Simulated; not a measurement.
# Co4Sb12, a composed functional: a self-consistent calculation at fixed positions

Program: an electronic-structure code (development build), plane waves with its own PAW datasets. The cell is a known structure type with other elements put in, at an estimated volume. It was generated, and needn't be a real material.

## Input

Lengths are in Å, energies in eV and positions fractional. Keys for the starting density, mixing and convergence are left out.

```yaml
crystal:
  lattice:
    - [-4.542706, 4.542706, 4.542706]
    - [4.542706, -4.542706, 4.542706]
    - [4.542706, 4.542706, -4.542706]
  atoms:
    - { symbol: Co, position: [0.5, 0.5, 0.5] }
    - { symbol: Co, position: [0.0, 0.0, 0.5] }
    - { symbol: Co, position: [0.5, 0.0, 0.0] }
    - { symbol: Co, position: [0.0, 0.5, 0.0] }
    - { symbol: Sb, position: [0.4931, 0.1454, 0.3477] }
    - { symbol: Sb, position: [0.7977, 0.1454, 0.6523] }
    - { symbol: Sb, position: [0.5069, 0.8546, 0.6523] }
    - { symbol: Sb, position: [0.2023, 0.8546, 0.3477] }
    - { symbol: Sb, position: [0.3477, 0.4931, 0.1454] }
    - { symbol: Sb, position: [0.6523, 0.7977, 0.1454] }
    - { symbol: Sb, position: [0.6523, 0.5069, 0.8546] }
    - { symbol: Sb, position: [0.3477, 0.2023, 0.8546] }
    - { symbol: Sb, position: [0.1454, 0.3477, 0.4931] }
    - { symbol: Sb, position: [0.1454, 0.6523, 0.7977] }
    - { symbol: Sb, position: [0.8546, 0.6523, 0.5069] }
    - { symbol: Sb, position: [0.8546, 0.3477, 0.2023] }
kpoints:
  mp_grid: { grid: [3, 3, 3], shift: [0.5, 0.5, 0.5] }
magnetization:
  spin_polarized: false
scf:
  occupations: { method: fermi_dirac }
  lower_state_search: "off"
hamiltonian:
  pseudopotentials: { kind: paw }
  xc: { exchange: r2scan, correlation: pbesol }
basis:
  ecutwfc: 500
```

## Result

- Free energy: -98644.1518 eV per cell, -6165.2595 eV per atom (its zero depends on the PAW datasets)
- Energy extrapolated to zero smearing: -98644.1402 eV per cell
- Valence electrons: 248
- k-points at the start of the run: 4
- Spin: not polarised

Electrons near each atom are the smooth valence density's integral over a sphere (radii in Å: Co 1.39, Sb 1.40). The spheres may overlap, only waves up to 11 Å⁻¹ are summed, and the values aren't ionic charges.

| Atom | Electrons |
|---|---|
| Co 1 | 16.78 |
| Co 2 | 16.78 |
| Co 3 | 16.78 |
| Co 4 | 16.78 |
| Sb 5 | 13.26 |
| Sb 6 | 13.26 |
| Sb 7 | 13.26 |
| Sb 8 | 13.26 |
| Sb 9 | 13.26 |
| Sb 10 | 13.26 |
| Sb 11 | 13.26 |
| Sb 12 | 13.26 |
| Sb 13 | 13.26 |
| Sb 14 | 13.26 |
| Sb 15 | 13.26 |
| Sb 16 | 13.26 |

Long-wave Fourier components of the smooth valence density, as its integral over the cell times exp(-iG·r), in electrons:

| h k l | d, Å | Re | Im |
|---|---|---|---|
| 0 0 1 | 6.424 | -16.5 | 0.00 |
| 0 1 0 | 6.424 | -16.5 | 0.00 |
| 0 1 -1 | 6.424 | -16.5 | 0.00 |
| 1 0 0 | 6.424 | -16.5 | 0.00 |
| 1 0 -1 | 6.424 | -16.5 | 0.00 |
| 1 -1 0 | 6.424 | -16.5 | 0.00 |
| 1 1 -1 | 4.543 | -40.6 | 0.00 |
| 1 -1 1 | 4.543 | -40.6 | 0.00 |
| 1 -1 -1 | 4.543 | -40.6 | 0.00 |
| 0 1 1 | 3.709 | -17.1 | 0.00 |
| 0 1 -2 | 3.709 | -17.1 | 0.00 |
| 0 2 -1 | 3.709 | -17.1 | 0.00 |
| 1 0 1 | 3.709 | -17.1 | 0.00 |
| 1 0 -2 | 3.709 | -17.1 | 0.00 |

This state isn't known to be the ground state.
